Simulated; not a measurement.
# Au6Sn8Li2, r2SCAN: a self-consistent calculation at fixed positions

Program: an electronic-structure code (development build), plane waves with its own PAW datasets. The cell is strained, with displaced atoms. It was generated, and needn't be a real material.

## Input

Lengths are in Å, energies in eV and positions fractional. Keys for the starting density, mixing and convergence are left out.

```yaml
crystal:
  lattice:
    - [4.650209, -0.014424, -0.024709]
    - [-2.337596, 3.907355, 0.081638]
    - [-0.1133, 0.366845, 20.500813]
  atoms:
    - { symbol: Au, position: [0.431739, 0.715617, 0.345126] }
    - { symbol: Au, position: [0.678966, 0.367318, 0.848927] }
    - { symbol: Sn, position: [0.010454, 0.007157, 0.03117] }
    - { symbol: Sn, position: [0.00482, 0.978076, 0.542532] }
    - { symbol: Au, position: [0.012631, 0.978418, 0.159642] }
    - { symbol: Au, position: [0.980395, 0.988537, 0.665636] }
    - { symbol: Au, position: [0.380643, 0.667415, 0.478557] }
    - { symbol: Au, position: [0.686433, 0.379098, 0.986771] }
    - { symbol: Sn, position: [0.666148, 0.326846, 0.411213] }
    - { symbol: Sn, position: [0.365688, 0.645584, 0.910383] }
    - { symbol: Sn, position: [0.015085, 0.015357, 0.293305] }
    - { symbol: Sn, position: [0.946374, 0.988881, 0.790009] }
    - { symbol: Sn, position: [0.651714, 0.261903, 0.121763] }
    - { symbol: Sn, position: [0.25556, 0.640126, 0.619631] }
    - { symbol: Li, position: [0.326797, 0.670795, 0.207794] }
    - { symbol: Li, position: [0.612353, 0.29119, 0.71298] }
kpoints:
  mp_grid: { grid: [5, 5, 1], shift: [0.5, 0.0, 0.5] }
magnetization:
  spin_polarized: false
scf:
  occupations: { method: fermi_dirac }
  lower_state_search: "off"
hamiltonian:
  pseudopotentials: { kind: paw }
  xc: r2scan
basis:
  ecutwfc: 500
```

## Result

- Free energy: -127702.6751 eV per cell, -7981.4172 eV per atom (its zero depends on the PAW datasets)
- Energy extrapolated to zero smearing: -127702.5838 eV per cell
- Valence electrons: 232
- k-points at the start of the run: 13
- Spin: not polarised

Electrons near each atom are the smooth valence density's integral over a sphere (radii in Å: Au 1.40, Sn 1.40, Li 1.40). The spheres may overlap, only waves up to 11 Å⁻¹ are summed, and the values aren't ionic charges.

| Atom | Electrons |
|---|---|
| Au 1 | 17.98 |
| Au 2 | 17.92 |
| Sn 3 | 12.29 |
| Sn 4 | 12.31 |
| Au 5 | 18.06 |
| Au 6 | 18.14 |
| Au 7 | 17.89 |
| Au 8 | 17.98 |
| Sn 9 | 12.12 |
| Sn 10 | 12.13 |
| Sn 11 | 12.23 |
| Sn 12 | 12.26 |
| Sn 13 | 12.29 |
| Sn 14 | 12.30 |
| Li 15 | 2.67 |
| Li 16 | 2.66 |

Long-wave Fourier components of the smooth valence density, as its integral over the cell times exp(-iG·r), in electrons:

| h k l | d, Å | Re | Im |
|---|---|---|---|
| 0 0 1 | 20.490 | 0.95 | 0.13 |
| 0 0 2 | 10.245 | 15.0 | 5.80 |
| 0 0 3 | 6.830 | 2.75 | -1.66 |
| 0 0 4 | 5.122 | -23.2 | 0.48 |
| 0 0 5 | 4.098 | 1.11 | 0.75 |
| 1 -1 0 | 4.004 | 26.6 | 1.16 |
| 1 0 0 | 3.983 | 12.2 | 11.2 |
| 1 -1 -1 | 3.950 | -5.14 | -37.0 |
| 1 0 1 | 3.917 | -2.88 | 40.7 |
| 1 -1 1 | 3.910 | 4.71 | -34.2 |
| 1 0 -1 | 3.903 | 10.3 | 21.9 |
| 0 1 0 | 3.898 | 18.4 | 6.18 |
| 0 1 1 | 3.855 | 0.19 | -42.1 |
| 0 1 -1 | 3.805 | -7.99 | -25.7 |

This state isn't known to be the ground state.
